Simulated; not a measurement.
# P4Bi8, a composed functional: a self-consistent calculation at fixed positions

Program: an electronic-structure code (development build), plane waves with its own PAW datasets. The cell is a known structure type with other elements put in, then strained and with its atoms displaced. It was generated, and needn't be a real material.

## Input

Lengths are in Å, energies in eV and positions fractional. Keys for the starting density, mixing and convergence are left out.

```yaml
crystal:
  lattice:
    - [6.557021, 0.036413, 0.029171]
    - [0.036413, 6.629532, 0.022187]
    - [0.029171, 0.022187, 6.506211]
  atoms:
    - { symbol: P, position: [0.98748, 0.001804, 0.022993] }
    - { symbol: P, position: [0.521905, 0.002412, 0.485694] }
    - { symbol: P, position: [0.550204, 0.520516, 0.98107] }
    - { symbol: P, position: [0.004425, 0.481875, 0.463634] }
    - { symbol: Bi, position: [0.344896, 0.376148, 0.413224] }
    - { symbol: Bi, position: [0.126815, 0.600264, 0.848273] }
    - { symbol: Bi, position: [0.802628, 0.116111, 0.58805] }
    - { symbol: Bi, position: [0.555026, 0.868, 0.111638] }
    - { symbol: Bi, position: [0.579974, 0.615897, 0.627108] }
    - { symbol: Bi, position: [0.848321, 0.347861, 0.108424] }
    - { symbol: Bi, position: [0.110556, 0.908772, 0.299838] }
    - { symbol: Bi, position: [0.385161, 0.098908, 0.875337] }
kpoints:
  mp_grid: { grid: [3, 3, 3], shift: [0.0, 0.0, 0.0] }
magnetization:
  spin_polarized: false
scf:
  occupations: { method: fermi_dirac }
  lower_state_search: "off"
hamiltonian:
  pseudopotentials: { kind: paw }
  xc: { exchange: b88, correlation: lda }
basis:
  ecutwfc: 420
```

## Result

- Free energy: -103393.2004 eV per cell, -8616.1000 eV per atom (its zero depends on the PAW datasets)
- Energy extrapolated to zero smearing: -103393.0894 eV per cell
- Valence electrons: 140
- k-points at the start of the run: 14
- Spin: not polarised

Electrons near each atom are the smooth valence density's integral over a sphere (radii in Å: P 1.39, Bi 1.40). The spheres may overlap, only waves up to 11 Å⁻¹ are summed, and the values aren't ionic charges.

| Atom | Electrons |
|---|---|
| P 1 | 5.21 |
| P 2 | 5.19 |
| P 3 | 4.94 |
| P 4 | 4.68 |
| Bi 5 | 13.17 |
| Bi 6 | 12.89 |
| Bi 7 | 13.28 |
| Bi 8 | 13.29 |
| Bi 9 | 13.15 |
| Bi 10 | 13.12 |
| Bi 11 | 13.33 |
| Bi 12 | 13.15 |

Long-wave Fourier components of the smooth valence density, as its integral over the cell times exp(-iG·r), in electrons:

| h k l | d, Å | Re | Im |
|---|---|---|---|
| 0 1 0 | 6.629 | 3.06 | -3.05 |
| 1 0 0 | 6.556 | -9.46 | -1.37 |
| 0 0 1 | 6.506 | 1.51 | -1.12 |
| 1 1 0 | 4.688 | 3.42 | -2.17 |
| 0 1 1 | 4.659 | 3.49 | -3.37 |
| 1 0 1 | 4.639 | 1.01 | -9.71 |
| 1 -1 0 | 4.636 | -8.13 | 6.13 |
| 0 1 -1 | 4.628 | 5.55 | 13.7 |
| 1 0 -1 | 4.598 | 3.37 | 6.45 |
| 1 1 1 | 3.823 | -20.4 | -17.6 |
| 1 1 -1 | 3.783 | -4.72 | -7.10 |
| 1 -1 1 | 3.779 | -22.3 | -10.7 |
| 1 -1 -1 | 3.773 | -16.8 | -4.78 |
| 0 2 0 | 3.315 | 16.3 | -0.42 |

This state isn't known to be the ground state.
